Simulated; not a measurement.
# GaSe2, a composed functional: a self-consistent calculation at fixed positions

Program: an electronic-structure code (development build), plane waves with its own PAW datasets. The system is an isolated atom, molecule or cluster in a periodic box.

## Input

Lengths are in Å, energies in eV and positions fractional. Keys for the starting density, mixing and convergence are left out.

```yaml
crystal:
  lattice:
    - [10.51582, 0.0, 0.0]
    - [0.0, 8.124556, 0.0]
    - [0.0, 0.0, 10.904297]
  atoms:
    - { symbol: Ga, position: [0.588259195, 0.514350871, 0.567723755], spin: 0.3333 }
    - { symbol: Se, position: [0.390406361, 0.485649129, 0.64356647], spin: 0.3333 }
    - { symbol: Se, position: [0.609593639, 0.496627041, 0.35643353], spin: 0.3333 }
kpoints:
  mp_grid: { grid: [1, 1, 1], shift: [0.0, 0.0, 0.0] }
magnetization:
  spin_polarized: true
scf:
  occupations: { method: fermi_dirac }
hamiltonian:
  pseudopotentials: { kind: paw }
  xc: { exchange: { b88: 0.72, pbe: 0.28 }, correlation: pbesol }
basis:
  ecutwfc: 420
```

## Result

- Free energy: -14761.1104 eV per cell, -4920.3701 eV per atom (its zero depends on the PAW datasets)
- Energy extrapolated to zero smearing: -14761.0564 eV per cell
- Valence electrons: 45
- k-points at the start of the run: 1
- Spin: collinear
- Total spin moment of the cell: about 1.0 μB

Electrons near each atom are the smooth valence density's integral over a sphere (radii in Å: Ga 1.40, Se 1.40). The spheres may overlap, only waves up to 11 Å⁻¹ are summed, and the values aren't ionic charges. The spin moments are the program's own, from other spheres that don't overlap.

| Atom | Electrons | Spin moment, μB |
|---|---|---|
| Ga 1 | 11.96 | -0.02 |
| Se 2 | 14.81 | 0.21 |
| Se 3 | 14.76 | 0.27 |

Long-wave Fourier components of the smooth valence density, as its integral over the cell times exp(-iG·r), in electrons:

| h k l | d, Å | Re | Im |
|---|---|---|---|
| 0 0 1 | 10.904 | -30.5 | 5.03 |
| 1 0 0 | 10.516 | -34.5 | 6.41 |
| 0 1 0 | 8.125 | -42.0 | -0.60 |
| 1 0 1 | 7.569 | 36.0 | -9.92 |
| 1 0 -1 | 7.569 | 11.2 | -1.47 |
| 0 1 1 | 6.515 | 29.0 | -4.65 |
| 0 1 -1 | 6.515 | 28.2 | 4.77 |
| 1 1 0 | 6.429 | 31.1 | -5.72 |
| 1 -1 0 | 6.429 | 33.4 | -6.46 |
| 1 1 1 | 5.538 | -33.2 | 8.41 |
| 1 1 -1 | 5.538 | -9.51 | 2.45 |
| 1 -1 1 | 5.538 | -34.4 | 10.3 |
| 1 -1 -1 | 5.538 | -11.7 | 0.45 |
| 0 0 2 | 5.452 | 1.00 | -8.23 |

This state isn't known to be the ground state.
